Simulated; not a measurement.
# Ga2Se6Li4, r2SCAN with spin-orbit coupling: a self-consistent calculation at fixed positions

Program: an electronic-structure code (development build), plane waves with its own PAW datasets. The cell is a known structure type with other elements put in, at an estimated volume. It was generated, and needn't be a real material.

## Input

Lengths are in Å, energies in eV and positions fractional. Keys for the starting density, mixing and convergence are left out.

```yaml
crystal:
  lattice:
    - [0.0, 7.000233, 0.0]
    - [6.075726, -3.500117, 0.0]
    - [3.878508, 0.0, -6.46515]
  atoms:
    - { symbol: Ga, position: [0.15932, 0.4856, 0.8429] }
    - { symbol: Ga, position: [0.32628, 0.4856, 0.3429] }
    - { symbol: Se, position: [0.18079, 0.20634, 0.7315] }
    - { symbol: Se, position: [0.02555, 0.20634, 0.2315] }
    - { symbol: Se, position: [0.53428, 0.86988, 0.7212] }
    - { symbol: Se, position: [0.3356, 0.86988, 0.2212] }
    - { symbol: Se, position: [0.85252, 0.53364, 0.7492] }
    - { symbol: Se, position: [0.68112, 0.53364, 0.2492] }
    - { symbol: Li, position: [0.496, 0.122, 0.84] }
    - { symbol: Li, position: [0.626, 0.122, 0.34] }
    - { symbol: Li, position: [0.783, 0.744, 0.897] }
    - { symbol: Li, position: [0.961, 0.744, 0.397] }
kpoints:
  mp_grid: { grid: [3, 4, 3], shift: [0.5, 0.0, 0.5] }
magnetization:
  noncollinear: true
  spin_orbit: true
scf:
  occupations: { method: fermi_dirac }
hamiltonian:
  pseudopotentials: { kind: paw_fr }
  xc: r2scan
basis:
  ecutwfc: 500
```

## Result

- Free energy: -41255.4485 eV per cell, -3437.9540 eV per atom (its zero depends on the PAW datasets)
- Energy extrapolated to zero smearing: -41255.3068 eV per cell
- Valence electrons: 134
- k-points at the start of the run: 19
- Spin: spinor wavefunctions, with every site's spin moment under 0.01 μB

Electrons near each atom are the smooth valence density's integral over a sphere (radii in Å: Ga 1.40, Se 1.40, Li 1.40). The spheres may overlap, only waves up to 11 Å⁻¹ are summed, and the values aren't ionic charges.

| Atom | Electrons |
|---|---|
| Ga 1 | 12.04 |
| Ga 2 | 12.04 |
| Se 3 | 15.00 |
| Se 4 | 15.00 |
| Se 5 | 15.03 |
| Se 6 | 15.03 |
| Se 7 | 15.07 |
| Se 8 | 15.07 |
| Li 9 | 2.89 |
| Li 10 | 2.89 |
| Li 11 | 3.01 |
| Li 12 | 3.01 |

Long-wave Fourier components of the smooth valence density, as its integral over the cell times exp(-iG·r), in electrons:

| h k l | d, Å | Re | Im |
|---|---|---|---|
| 1 0 0 | 5.811 | 0.97 | -15.1 |
| 1 -1 0 | 5.811 | 0.97 | 15.1 |
| 0 1 0 | 5.210 | -19.6 | -1.10 |
| 1 0 1 | 5.112 | 3.41 | 6.90 |
| 1 -1 -1 | 5.112 | -3.41 | 6.90 |
| 1 0 -1 | 3.812 | 8.29 | -7.59 |
| 1 -1 1 | 3.812 | -8.29 | -7.59 |
| 0 1 2 | 3.741 | 9.59 | -18.9 |
| 1 -2 -1 | 3.505 | 13.5 | -48.8 |
| 1 1 1 | 3.505 | -13.5 | -48.8 |
| 2 -1 0 | 3.500 | 46.5 | 0.00 |
| 1 0 2 | 3.248 | 6.10 | 7.87 |
| 1 -1 -2 | 3.248 | 6.10 | -7.87 |
| 0 0 2 | 3.233 | -74.4 | 10.8 |

This state isn't known to be the ground state.
